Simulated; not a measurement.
# ScN, r2SCAN: a self-consistent calculation at fixed positions

Program: an electronic-structure code (development build), plane waves with its own PAW datasets. The cell matches entry 1011317 of the Crystallography Open Database, at 1.030 times its volume per atom.

## Input

Lengths are in Å, energies in eV and positions fractional. Keys for the starting density, mixing and convergence are left out.

```yaml
crystal:
  lattice:
    - [0.0, 2.241705, 2.241705]
    - [2.241705, 0.0, 2.241705]
    - [2.241705, 2.241705, 0.0]
  atoms:
    - { symbol: Sc, position: [0.0, 0.0, 0.0] }
    - { symbol: "N", position: [0.5, 0.5, 0.5] }
kpoints:
  mp_grid: { grid: [7, 7, 7], shift: [0.0, 0.0, 0.0] }
magnetization:
  spin_polarized: false
scf:
  occupations: { method: fermi_dirac, width: 0.0386 }
  lower_state_search: "off"
hamiltonian:
  pseudopotentials: { kind: paw }
  xc: r2scan
basis:
  ecutwfc: 500
```

## Result

- Free energy: -2529.7771 eV per cell, -1264.8885 eV per atom (its zero depends on the PAW datasets)
- Energy extrapolated to zero smearing: -2529.7770 eV per cell
- Valence electrons: 16
- k-points at the start of the run: 20
- Spin: not polarised

Electrons near each atom are the smooth valence density's integral over a sphere (radii in Å: Sc 1.40, N 1.02). The spheres may overlap, only waves up to 11 Å⁻¹ are summed, and the values aren't ionic charges.

| Atom | Electrons |
|---|---|
| Sc 1 | 9.95 |
| N 2 | 4.97 |

Long-wave Fourier components of the smooth valence density, as its integral over the cell times exp(-iG·r), in electrons:

| h k l | d, Å | Re | Im |
|---|---|---|---|
| 0 0 1 | 2.588 | 2.45 | 0.00 |
| 0 1 0 | 2.588 | 2.45 | 0.00 |
| 1 0 0 | 2.588 | 2.45 | 0.00 |
| 1 1 1 | 2.588 | 2.45 | 0.00 |
| 0 1 1 | 2.242 | 7.29 | 0.00 |
| 1 0 1 | 2.242 | 7.29 | 0.00 |
| 1 1 0 | 2.242 | 7.29 | 0.00 |
| 0 1 -1 | 1.585 | 3.86 | 0.00 |
| 1 0 -1 | 1.585 | 3.86 | 0.00 |
| 1 1 2 | 1.585 | 3.86 | 0.00 |
| 1 2 1 | 1.585 | 3.86 | 0.00 |
| 1 -1 0 | 1.585 | 3.86 | 0.00 |
| 2 1 1 | 1.585 | 3.86 | 0.00 |
| 0 1 2 | 1.352 | 1.11 | 0.00 |

This state isn't known to be the ground state.
